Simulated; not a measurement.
# Rh2O4, PBE +U: a self-consistent calculation at fixed positions

Program: an electronic-structure code (development build), plane waves with its own PAW datasets. The cell is a known structure type with other elements put in, at an estimated volume. It was generated, and needn't be a real material.

## Input

Lengths are in Å, energies in eV and positions fractional. Keys for the starting density, mixing and convergence are left out.

```yaml
crystal:
  lattice:
    - [4.53647236, 0.0, 0.0]
    - [0.0, 4.53647236, 0.0]
    - [0.0, 0.0, 2.98205771]
  atoms:
    - { symbol: Rh, position: [0.0, 0.0, 0.0], spin: 5.0 }
    - { symbol: Rh, position: [0.5, 0.5, 0.5], spin: 5.0 }
    - { symbol: O, position: [0.304, 0.304, 0.0] }
    - { symbol: O, position: [0.696, 0.696, 0.0] }
    - { symbol: O, position: [0.804, 0.196, 0.5] }
    - { symbol: O, position: [0.196, 0.804, 0.5] }
kpoints:
  mp_grid: { grid: [4, 4, 6], shift: [0.0, 0.0, 0.0] }
magnetization:
  spin_polarized: true
scf:
  occupations: { method: gaussian, width: 0.063 }
hamiltonian:
  pseudopotentials: { kind: paw }
  xc: pbe
  hubbard:
    projectors: all-electron-ortho-atomic
    sites: [{ species: Rh, l: d, u_eff: 1.71 }]
basis:
  ecutwfc: 420
```

## Result

- Free energy: -15067.6899 eV per cell, -2511.2816 eV per atom (its zero depends on the PAW datasets)
- Energy extrapolated to zero smearing: -15067.6871 eV per cell
- Valence electrons: 58
- k-points at the start of the run: 24
- Spin: collinear, with every site's spin moment under 0.01 μB

Electrons near each atom are the smooth valence density's integral over a sphere (radii in Å: Rh 1.40, O 0.95). The spheres may overlap, only waves up to 11 Å⁻¹ are summed, and the values aren't ionic charges.

| Atom | Electrons |
|---|---|
| Rh 1 | 17.14 |
| Rh 2 | 17.14 |
| O 3 | 5.73 |
| O 4 | 5.73 |
| O 5 | 5.73 |
| O 6 | 5.73 |

Long-wave Fourier components of the smooth valence density, as its integral over the cell times exp(-iG·r), in electrons:

| h k l | d, Å | Re | Im |
|---|---|---|---|
| 1 1 0 | 3.208 | 24.1 | 0.00 |
| 1 -1 0 | 3.208 | 24.1 | 0.00 |
| 0 1 1 | 2.492 | 12.6 | 0.00 |
| 0 1 -1 | 2.492 | 12.6 | 0.00 |
| 1 0 1 | 2.492 | 12.6 | 0.00 |
| 1 0 -1 | 2.492 | 12.6 | 0.00 |
| 0 2 0 | 2.268 | 5.11 | 0.00 |
| 2 0 0 | 2.268 | 5.11 | 0.00 |
| 1 1 1 | 2.184 | -11.8 | 0.00 |
| 1 1 -1 | 2.184 | -11.8 | 0.00 |
| 1 -1 1 | 2.184 | 11.8 | 0.00 |
| 1 -1 -1 | 2.184 | 11.8 | 0.00 |
| 1 2 0 | 2.029 | 7.27 | 0.00 |
| 1 -2 0 | 2.029 | -7.27 | 0.00 |

This state isn't known to be the ground state.
